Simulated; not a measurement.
# H2Ge2Sr2Ga2, r2SCAN: a self-consistent calculation at fixed positions

Program: an electronic-structure code (development build), plane waves with its own PAW datasets. The cell is a crystal's, with a point defect. It was generated, and needn't be a real material.

## Input

Lengths are in Å, energies in eV and positions fractional. Keys for the starting density, mixing and convergence are left out.

```yaml
crystal:
  lattice:
    - [6.218273, 3.653525, -0.132848]
    - [-2.029945, 3.579371, 0.01215]
    - [-0.085642, -0.032873, 4.78298]
  atoms:
    - { symbol: H, position: [0.335272, 0.994577, 0.898557] }
    - { symbol: Ge, position: [0.836993, 0.49427, 0.903907] }
    - { symbol: Ge, position: [0.167706, 0.502327, 0.43493] }
    - { symbol: H, position: [0.664564, 0.005307, 0.427243] }
    - { symbol: Sr, position: [0.997664, 0.006364, 0.002297] }
    - { symbol: Sr, position: [0.500711, 0.504583, 0.003509] }
    - { symbol: Ga, position: [0.327522, 9.0e-05, 0.557541] }
    - { symbol: Ga, position: [0.832663, 0.495927, 0.554445] }
kpoints:
  mp_grid: { grid: [3, 5, 4], shift: [0.0, 0.0, 0.0] }
magnetization:
  spin_polarized: false
scf:
  occupations: { method: fermi_dirac }
  lower_state_search: "off"
hamiltonian:
  pseudopotentials: { kind: paw }
  xc: r2scan
basis:
  ecutwfc: 500
```

## Result

- Free energy: -23319.5320 eV per cell, -2914.9415 eV per atom (its zero depends on the PAW datasets)
- Energy extrapolated to zero smearing: -23319.4934 eV per cell
- Valence electrons: 76
- k-points at the start of the run: 31
- Spin: not polarised

Electrons near each atom are the smooth valence density's integral over a sphere (radii in Å: H 0.66, Ge 1.40, Sr 1.40, Ga 1.40). The spheres may overlap, only waves up to 11 Å⁻¹ are summed, and the values aren't ionic charges.

| Atom | Electrons |
|---|---|
| H 1 | 0.71 |
| Ge 2 | 15.05 |
| Ge 3 | 13.14 |
| H 4 | 0.52 |
| Sr 5 | 8.48 |
| Sr 6 | 8.22 |
| Ga 7 | 12.27 |
| Ga 8 | 13.69 |

Long-wave Fourier components of the smooth valence density, as the integral over the cell of the density times exp(-iG·r), in electrons:

| h k l | d, Å | Re | Im |
|---|---|---|---|
| 1 0 0 | 7.207 | 12.6 | -0.16 |
| 0 0 1 | 4.780 | -7.80 | 9.57 |
| 0 1 0 | 4.114 | -21.0 | -0.58 |
| 1 0 -1 | 4.054 | 8.13 | 14.8 |
| 1 0 1 | 3.917 | -8.76 | 16.9 |
| 2 0 0 | 3.604 | -10.7 | 17.3 |
| 1 1 0 | 3.597 | -9.38 | -17.9 |
| 1 -1 0 | 3.550 | -10.9 | -16.5 |
| 0 1 1 | 3.128 | 1.12 | -1.67 |
| 0 1 -1 | 3.109 | 0.47 | 1.24 |
| 2 0 -1 | 2.931 | 32.9 | 5.75 |
| 1 1 -1 | 2.893 | 2.97 | 2.87 |
| 1 -1 -1 | 2.883 | 3.39 | 4.08 |
| 1 1 1 | 2.856 | 30.9 | -4.95 |

This state isn't known to be the ground state.
